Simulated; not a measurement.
# Mg2P2O7, r2SCAN: a self-consistent calculation at fixed positions

Program: an electronic-structure code (development build), plane waves with its own PAW datasets. The cell is a known structure type with other elements put in, at an estimated volume. It was generated, and needn't be a real material.

## Input

Lengths are in Å, energies in eV and positions fractional. Keys for the starting density, mixing and convergence are left out.

```yaml
crystal:
  lattice:
    - [-4.713177, 0.0, 0.0]
    - [-0.753931, -4.441263, 3.375662]
    - [-0.753931, 4.441263, 3.375662]
  atoms:
    - { symbol: Mg, position: [0.5, 0.3074, 0.6926] }
    - { symbol: Mg, position: [0.5, 0.6926, 0.3074] }
    - { symbol: P, position: [0.088, 0.213, 0.213] }
    - { symbol: P, position: [0.912, 0.787, 0.787] }
    - { symbol: O, position: [0.786, 0.369, 0.369] }
    - { symbol: O, position: [0.214, 0.631, 0.631] }
    - { symbol: O, position: [0.272, 0.077, 0.373] }
    - { symbol: O, position: [0.728, 0.627, 0.923] }
    - { symbol: O, position: [0.728, 0.923, 0.627] }
    - { symbol: O, position: [0.272, 0.373, 0.077] }
    - { symbol: O, position: [0.0, 0.0, 0.0] }
kpoints:
  mp_grid: { grid: [4, 4, 4], shift: [0.5, 0.5, 0.5] }
magnetization:
  spin_polarized: false
scf:
  occupations: { method: methfessel_paxton, width: 0.2031 }
  lower_state_search: "off"
hamiltonian:
  pseudopotentials: { kind: paw }
  xc: r2scan
basis:
  ecutwfc: 500
```

## Result

- Free energy: -9361.7496 eV per cell, -851.0681 eV per atom (its zero depends on the PAW datasets)
- Energy extrapolated to zero smearing: -9361.7496 eV per cell
- Valence electrons: 72
- k-points at the start of the run: 20
- Spin: not polarised

Electrons near each atom are the smooth valence density's integral over a sphere (radii in Å: Mg 1.40, P 1.39, O 0.95). The spheres may overlap, only waves up to 11 Å⁻¹ are summed, and the values aren't ionic charges.

| Atom | Electrons |
|---|---|
| Mg 1 | 8.81 |
| Mg 2 | 8.81 |
| P 3 | 8.55 |
| P 4 | 8.55 |
| O 5 | 5.86 |
| O 6 | 5.86 |
| O 7 | 5.85 |
| O 8 | 5.85 |
| O 9 | 5.85 |
| O 10 | 5.85 |
| O 11 | 6.03 |

Long-wave Fourier components of the smooth valence density, as its integral over the cell times exp(-iG·r), in electrons:

| h k l | d, Å | Re | Im |
|---|---|---|---|
| 0 0 1 | 5.375 | -4.52 | 0.00 |
| 0 1 0 | 5.375 | -4.52 | 0.00 |
| 1 0 0 | 4.600 | -6.70 | 0.00 |
| 0 1 -1 | 4.441 | 3.30 | 0.00 |
| 1 0 1 | 3.839 | 2.53 | 0.00 |
| 1 1 0 | 3.839 | 2.53 | 0.00 |
| 0 1 1 | 3.376 | -3.13 | 0.00 |
| 1 0 -1 | 3.229 | 14.7 | 0.00 |
| 1 -1 0 | 3.229 | 14.7 | 0.00 |
| 1 1 -1 | 3.195 | 21.0 | 0.00 |
| 1 -1 1 | 3.195 | 21.0 | 0.00 |
| 1 1 1 | 3.058 | -25.0 | 0.00 |
| 0 1 -2 | 2.712 | 8.39 | 0.00 |
| 0 2 -1 | 2.712 | 8.39 | 0.00 |

This state isn't known to be the ground state.
